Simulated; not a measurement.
# DyCo2O8K3, r2SCAN: a self-consistent calculation at fixed positions

Program: an electronic-structure code (development build), plane waves with its own PAW datasets. The cell is a known structure type with other elements put in, at an estimated volume. It was generated, and needn't be a real material.

## Input

Lengths are in Å, energies in eV and positions fractional. Keys for the starting density, mixing and convergence are left out.

```yaml
crystal:
  lattice:
    - [5.86522496, 0.0, 0.0]
    - [-2.93261248, 5.07943844, 0.0]
    - [0.0, 0.0, 7.55782841]
  atoms:
    - { symbol: Dy, position: [0.0, 0.0, 0.5] }
    - { symbol: Co, position: [0.6667, 0.3333, 0.748] }
    - { symbol: Co, position: [0.3333, 0.6667, 0.252] }
    - { symbol: O, position: [0.6667, 0.3333, 0.96] }
    - { symbol: O, position: [0.3333, 0.6667, 0.04] }
    - { symbol: O, position: [0.349, 0.1744, 0.676] }
    - { symbol: O, position: [0.8256, 0.1746, 0.676] }
    - { symbol: O, position: [0.8254, 0.651, 0.676] }
    - { symbol: O, position: [0.1744, 0.349, 0.324] }
    - { symbol: O, position: [0.1746, 0.8256, 0.324] }
    - { symbol: O, position: [0.651, 0.8254, 0.324] }
    - { symbol: K, position: [0.6667, 0.3333, 0.2931] }
    - { symbol: K, position: [0.3333, 0.6667, 0.7069] }
    - { symbol: K, position: [0.0, 0.0, 0.0] }
kpoints:
  mp_grid: { grid: [4, 4, 3], shift: [0.0, 0.0, 0.0] }
magnetization:
  spin_polarized: false
scf:
  occupations: { method: fermi_dirac }
  lower_state_search: standard
hamiltonian:
  pseudopotentials: { kind: paw }
  xc: r2scan
basis:
  ecutwfc: 500
```

## Result

- Free energy: -30054.7999 eV per cell, -2146.7714 eV per atom (its zero depends on the PAW datasets)
- Energy extrapolated to zero smearing: -30054.6644 eV per cell
- Valence electrons: 129
- k-points at the start of the run: 17
- Spin: not polarised

Electrons near each atom are the smooth valence density's integral over a sphere (radii in Å: Dy 1.40, Co 1.39, O 0.95, K 1.40). The spheres may overlap, only waves up to 11 Å⁻¹ are summed, and the values aren't ionic charges.

| Atom | Electrons |
|---|---|
| Dy 1 | 18.01 |
| Co 2 | 19.31 |
| Co 3 | 19.31 |
| O 4 | 5.68 |
| O 5 | 5.68 |
| O 6 | 5.71 |
| O 7 | 5.71 |
| O 8 | 5.71 |
| O 9 | 5.71 |
| O 10 | 5.71 |
| O 11 | 5.71 |
| K 12 | 7.84 |
| K 13 | 7.84 |
| K 14 | 7.81 |

Long-wave Fourier components of the smooth valence density, as its integral over the cell times exp(-iG·r), in electrons:

| h k l | d, Å | Re | Im |
|---|---|---|---|
| 0 0 1 | 7.558 | -19.2 | 0.00 |
| 0 1 0 | 5.079 | -0.31 | 0.00 |
| 1 0 0 | 5.079 | -0.31 | 0.00 |
| 1 -1 0 | 5.079 | -0.34 | 0.00 |
| 0 1 1 | 4.216 | 11.5 | 0.00 |
| 0 1 -1 | 4.216 | -38.6 | 0.00 |
| 1 0 1 | 4.216 | -38.6 | 0.00 |
| 1 0 -1 | 4.216 | 11.5 | 0.00 |
| 1 -1 1 | 4.216 | 11.4 | 0.00 |
| 1 -1 -1 | 4.216 | -38.6 | 0.00 |
| 0 0 2 | 3.779 | -26.3 | 0.00 |
| 0 1 2 | 3.032 | 29.5 | 0.00 |
| 0 1 -2 | 3.032 | 27.8 | 0.00 |
| 1 0 2 | 3.032 | 27.8 | 0.00 |

This state isn't known to be the ground state.
